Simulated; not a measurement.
# Cu4Bi4S8, PBE: a self-consistent calculation at fixed positions

Program: an electronic-structure code (development build), plane waves with its own PAW datasets. The cell is strained, with displaced atoms. It was generated, and needn't be a real material.

## Input

Lengths are in Å, energies in eV and positions fractional. Keys for the starting density, mixing and convergence are left out.

```yaml
crystal:
  lattice:
    - [6.224318, 0.038862, 0.085663]
    - [0.0248, 3.850458, 0.031744]
    - [0.202591, 0.117644, 14.786352]
  atoms:
    - { symbol: Cu, position: [0.749017, 0.744983, 0.1733] }
    - { symbol: Cu, position: [0.789154, 0.232966, 0.683597] }
    - { symbol: Cu, position: [0.235088, 0.77817, 0.318433] }
    - { symbol: Cu, position: [0.250081, 0.261212, 0.826109] }
    - { symbol: Bi, position: [0.217681, 0.223138, 0.070358] }
    - { symbol: Bi, position: [0.31381, 0.746667, 0.554373] }
    - { symbol: Bi, position: [0.752962, 0.187697, 0.429734] }
    - { symbol: Bi, position: [0.759045, 0.74565, 0.936499] }
    - { symbol: S, position: [0.643443, 0.208208, 0.083942] }
    - { symbol: S, position: [0.83598, 0.687984, 0.602758] }
    - { symbol: S, position: [0.136146, 0.225878, 0.399074] }
    - { symbol: S, position: [0.379694, 0.739125, 0.900119] }
    - { symbol: S, position: [0.157145, 0.745979, 0.196609] }
    - { symbol: S, position: [0.366476, 0.253374, 0.703885] }
    - { symbol: S, position: [0.625562, 0.743638, 0.314712] }
    - { symbol: S, position: [0.865509, 0.264531, 0.81139] }
kpoints:
  mp_grid: { grid: [3, 5, 2], shift: [0.5, 0.5, 0.0] }
magnetization:
  spin_polarized: false
scf:
  occupations: { method: fermi_dirac }
  lower_state_search: "off"
hamiltonian:
  pseudopotentials: { kind: paw }
  xc: pbe
basis:
  ecutwfc: 420
```

## Result

- Free energy: -83304.4031 eV per cell, -5206.5252 eV per atom (its zero depends on the PAW datasets)
- Energy extrapolated to zero smearing: -83304.3440 eV per cell
- Valence electrons: 184
- k-points at the start of the run: 16
- Spin: not polarised

Electrons near each atom are the smooth valence density's integral over a sphere (radii in Å: Cu 1.40, Bi 1.40, S 1.32). The spheres may overlap, only waves up to 11 Å⁻¹ are summed, and the values aren't ionic charges.

| Atom | Electrons |
|---|---|
| Cu 1 | 18.55 |
| Cu 2 | 19.05 |
| Cu 3 | 19.22 |
| Cu 4 | 19.03 |
| Bi 5 | 12.68 |
| Bi 6 | 12.54 |
| Bi 7 | 12.79 |
| Bi 8 | 12.75 |
| S 9 | 5.33 |
| S 10 | 5.33 |
| S 11 | 5.46 |
| S 12 | 5.39 |
| S 13 | 5.75 |
| S 14 | 5.52 |
| S 15 | 5.39 |
| S 16 | 5.60 |

Long-wave Fourier components of the smooth valence density, as the integral over the cell of the density times exp(-iG·r), in electrons:

| h k l | d, Å | Re | Im |
|---|---|---|---|
| 0 0 1 | 14.781 | 2.13 | -1.07 |
| 0 0 2 | 7.390 | -17.3 | 2.99 |
| 1 0 0 | 6.222 | 2.72 | 1.25 |
| 1 0 1 | 5.792 | -3.53 | -0.04 |
| 1 0 -1 | 5.680 | 1.47 | 0.74 |
| 0 0 3 | 4.927 | -1.61 | -3.53 |
| 1 0 2 | 4.825 | 19.6 | 1.65 |
| 1 0 -2 | 4.697 | -30.3 | 2.31 |
| 1 0 3 | 3.915 | 5.57 | -1.32 |
| 0 1 0 | 3.850 | 6.99 | 0.69 |
| 1 0 -3 | 3.812 | -1.73 | 9.72 |
| 0 1 1 | 3.740 | 44.0 | -7.03 |
| 0 1 -1 | 3.711 | -50.5 | 4.68 |
| 0 0 4 | 3.695 | -24.9 | -0.89 |

This state isn't known to be the ground state.
